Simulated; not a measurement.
# SiNa, PBE: a self-consistent calculation at fixed positions

Program: an electronic-structure code (development build), plane waves with its own PAW datasets. The cell is a known structure type with other elements put in, then strained and with its atoms displaced. It was generated, and needn't be a real material.

## Input

Lengths are in Å, energies in eV and positions fractional. Keys for the starting density, mixing and convergence are left out.

```yaml
crystal:
  lattice:
    - [0.012639, 2.535975, 2.5181]
    - [2.468352, 0.055429, 2.475311]
    - [2.489564, 2.514397, 0.034217]
  atoms:
    - { symbol: Si, position: [0.007564, 0.005212, 0.019138] }
    - { symbol: Na, position: [0.469194, 0.512804, 0.510136] }
kpoints:
  mp_grid: { grid: [6, 6, 6], shift: [0.5, 0.0, 0.5] }
magnetization:
  spin_polarized: false
scf:
  occupations: { method: fermi_dirac }
  lower_state_search: "off"
hamiltonian:
  pseudopotentials: { kind: paw }
  xc: pbe
basis:
  ecutwfc: 420
```

## Result

- Free energy: -2118.9465 eV per cell, -1059.4732 eV per atom (its zero depends on the PAW datasets)
- Energy extrapolated to zero smearing: -2118.9273 eV per cell
- Valence electrons: 13
- k-points at the start of the run: 108
- Spin: not polarised

Electrons near each atom are the smooth valence density's integral over a sphere (radii in Å: Si 1.40, Na 1.40). The spheres may overlap, only waves up to 11 Å⁻¹ are summed, and the values aren't ionic charges.

| Atom | Electrons |
|---|---|
| Si 1 | 3.12 |
| Na 2 | 9.02 |

Long-wave Fourier components of the smooth valence density, as the integral over the cell of the density times exp(-iG·r), in electrons:

| h k l | d, Å | Re | Im |
|---|---|---|---|
| 1 1 1 | 2.906 | -5.62 | -0.51 |
| 1 0 0 | 2.887 | -5.49 | -1.30 |
| 0 0 1 | 2.854 | -5.60 | 0.31 |
| 0 1 0 | 2.821 | -5.59 | 0.49 |
| 1 0 1 | 2.496 | 6.47 | 0.69 |
| 1 1 0 | 2.479 | 6.45 | 0.63 |
| 0 1 1 | 2.473 | 6.41 | -0.94 |
| 2 1 1 | 1.787 | 4.61 | 1.18 |
| 1 1 2 | 1.769 | 4.71 | -0.04 |
| 1 0 -1 | 1.754 | 4.51 | 1.20 |
| 1 2 1 | 1.747 | 4.65 | -0.13 |
| 1 -1 0 | 1.745 | 4.47 | 1.28 |
| 0 1 -1 | 1.732 | 4.61 | -0.09 |
| 2 1 2 | 1.521 | -4.16 | -0.67 |

This state isn't known to be the ground state.
